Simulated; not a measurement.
# Tm2O8H2, PBE +U: a self-consistent calculation at fixed positions

Program: an electronic-structure code (development build), plane waves with its own PAW datasets. The cell is a known structure type with other elements put in, at an estimated volume. It was generated, and needn't be a real material.

## Input

Lengths are in Å, energies in eV and positions fractional. Keys for the starting density, mixing and convergence are left out.

```yaml
crystal:
  lattice:
    - [-3.425918, 3.425918, 3.01132]
    - [3.425918, -3.425918, 3.01132]
    - [3.425918, 3.425918, -3.01132]
  atoms:
    - { symbol: Tm, position: [0.875, 0.125, 0.75] }
    - { symbol: Tm, position: [0.125, 0.875, 0.25] }
    - { symbol: O, position: [0.634, 0.197, 0.437] }
    - { symbol: O, position: [0.197, 0.26, 0.563] }
    - { symbol: O, position: [0.26, 0.197, 0.063] }
    - { symbol: O, position: [0.197, 0.634, 0.937] }
    - { symbol: O, position: [0.366, 0.803, 0.563] }
    - { symbol: O, position: [0.803, 0.366, 0.063] }
    - { symbol: O, position: [0.74, 0.803, 0.937] }
    - { symbol: O, position: [0.803, 0.74, 0.437] }
    - { symbol: H, position: [0.625, 0.375, 0.25] }
    - { symbol: H, position: [0.375, 0.625, 0.75] }
kpoints:
  mp_grid: { grid: [4, 4, 4], shift: [0.0, 0.0, 0.0] }
magnetization:
  spin_polarized: false
scf:
  occupations: { method: fermi_dirac }
hamiltonian:
  pseudopotentials: { kind: paw }
  xc: pbe
  hubbard:
    projectors: all-electron-ortho-atomic
    sites:
      - { species: Tm, l: f, u_eff: 2.96 }
      - { species: O, l: p, u_eff: 2.75 }
basis:
  ecutwfc: 420
```

## Result

- Free energy: -30362.5066 eV per cell, -2530.2089 eV per atom (its zero depends on the PAW datasets)
- Energy extrapolated to zero smearing: -30362.1470 eV per cell
- Valence electrons: 96
- k-points at the start of the run: 36 (the crystal's symmetry wasn't imposed)
- Spin: not polarised

Electrons near each atom are the smooth valence density's integral over a sphere (radii in Å: Tm 1.40, O 0.95, H 0.66). The spheres may overlap, only waves up to 11 Å⁻¹ are summed, and the values aren't ionic charges.

| Atom | Electrons |
|---|---|
| Tm 1 | 21.03 |
| Tm 2 | 21.03 |
| O 3 | 5.41 |
| O 4 | 5.41 |
| O 5 | 5.41 |
| O 6 | 5.41 |
| O 7 | 5.41 |
| O 8 | 5.41 |
| O 9 | 5.41 |
| O 10 | 5.41 |
| H 11 | 0.38 |
| H 12 | 0.38 |

Eigenvalues of the Hubbard occupation matrices (for one spin):

- Tm 1 4f: 0.32 0.87 0.94 0.97 0.99 0.99 0.99
- Tm 2 4f: 0.32 0.87 0.94 0.97 0.99 0.99 0.99
- O 3 2p: 0.68 0.76 0.81
- O 4 2p: 0.68 0.76 0.81
- O 5 2p: 0.68 0.76 0.81
- O 6 2p: 0.68 0.76 0.81
- O 7 2p: 0.68 0.76 0.81
- O 8 2p: 0.68 0.76 0.81
- O 9 2p: 0.68 0.76 0.81
- O 10 2p: 0.68 0.76 0.81

Long-wave Fourier components of the smooth valence density, as its integral over the cell times exp(-iG·r), in electrons:

| h k l | d, Å | Re | Im |
|---|---|---|---|
| 0 1 -1 | 4.524 | -24.7 | 0.00 |
| 0 1 0 | 4.524 | 24.7 | 0.00 |
| 1 0 0 | 4.524 | 24.7 | 0.00 |
| 1 0 -1 | 4.524 | 24.7 | 0.00 |
| 1 -1 1 | 3.426 | -40.0 | 0.00 |
| 1 -1 -1 | 3.426 | 40.0 | 0.00 |
| 0 1 1 | 2.731 | 10.7 | 0.00 |
| 0 1 -2 | 2.731 | -10.7 | 0.00 |
| 1 0 1 | 2.731 | -10.7 | 0.00 |
| 1 0 -2 | 2.731 | -10.7 | 0.00 |
| 1 -2 0 | 2.731 | -10.7 | 0.00 |
| 1 -2 1 | 2.731 | -10.7 | 0.00 |
| 2 -1 0 | 2.731 | -10.7 | 0.00 |
| 2 -1 -1 | 2.731 | 10.7 | 0.00 |

This state isn't known to be the ground state.
